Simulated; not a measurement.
# Cs2Cd2Br6, PBE: a self-consistent calculation at fixed positions

Program: an electronic-structure code (development build), plane waves with its own PAW datasets. The cell is strained, with displaced atoms. It was generated, and needn't be a real material.

## Input

Lengths are in Å, energies in eV and positions fractional. Keys for the starting density, mixing and convergence are left out.

```yaml
crystal:
  lattice:
    - [3.724359, 6.378172, 0.129702]
    - [-3.822393, 6.434772, 0.175339]
    - [-0.039814, 0.153643, 6.784248]
  atoms:
    - { symbol: Cs, position: [0.342806, 0.337357, 0.63532] }
    - { symbol: Cs, position: [0.668435, 0.661908, 0.119337] }
    - { symbol: Cd, position: [0.998843, 0.99456, 0.394952] }
    - { symbol: Cd, position: [0.992895, 0.995347, 0.882076] }
    - { symbol: Br, position: [0.328048, 0.858016, 0.646403] }
    - { symbol: Br, position: [0.177531, 0.15855, 0.127327] }
    - { symbol: Br, position: [0.819956, 0.337434, 0.619282] }
    - { symbol: Br, position: [0.664533, 0.152149, 0.139932] }
    - { symbol: Br, position: [0.815805, 0.843597, 0.627459] }
    - { symbol: Br, position: [0.150162, 0.669446, 0.121995] }
kpoints:
  mp_grid: { grid: [3, 3, 3], shift: [0.5, 0.0, 0.0] }
magnetization:
  spin_polarized: false
scf:
  occupations: { method: fermi_dirac }
  lower_state_search: "off"
hamiltonian:
  pseudopotentials: { kind: paw }
  xc: pbe
basis:
  ecutwfc: 420
```

## Result

- Free energy: -44561.8960 eV per cell, -4456.1896 eV per atom (its zero depends on the PAW datasets)
- Energy extrapolated to zero smearing: -44561.8960 eV per cell
- Valence electrons: 100
- k-points at the start of the run: 14
- Spin: not polarised

Electrons near each atom are the smooth valence density's integral over a sphere (radii in Å: Cs 1.40, Cd 1.40, Br 1.40). The spheres may overlap, only waves up to 11 Å⁻¹ are summed, and the values aren't ionic charges.

| Atom | Electrons |
|---|---|
| Cs 1 | 6.68 |
| Cs 2 | 6.68 |
| Cd 3 | 18.65 |
| Cd 4 | 18.66 |
| Br 5 | 6.11 |
| Br 6 | 6.09 |
| Br 7 | 6.10 |
| Br 8 | 6.10 |
| Br 9 | 6.13 |
| Br 10 | 6.11 |

Long-wave Fourier components of the smooth valence density, as its integral over the cell times exp(-iG·r), in electrons:

| h k l | d, Å | Re | Im |
|---|---|---|---|
| 0 0 1 | 6.778 | -0.29 | 1.66 |
| 0 1 0 | 6.543 | 36.5 | 0.94 |
| 1 0 0 | 6.459 | 34.0 | 1.71 |
| 1 1 0 | 6.401 | 33.9 | 2.54 |
| 0 1 1 | 4.788 | -0.50 | 3.07 |
| 1 1 1 | 4.765 | -2.03 | 0.99 |
| 1 0 1 | 4.708 | 0.39 | -0.14 |
| 1 0 -1 | 4.644 | -1.12 | -0.08 |
| 0 1 -1 | 4.631 | -1.48 | 0.91 |
| 1 1 -1 | 4.550 | -1.16 | -1.72 |
| 1 -1 0 | 3.773 | 31.0 | -1.68 |
| 1 2 0 | 3.738 | 30.4 | 1.68 |
| 2 1 0 | 3.691 | 30.4 | 2.86 |
| 0 0 2 | 3.389 | 3.23 | -0.18 |

This state isn't known to be the ground state.
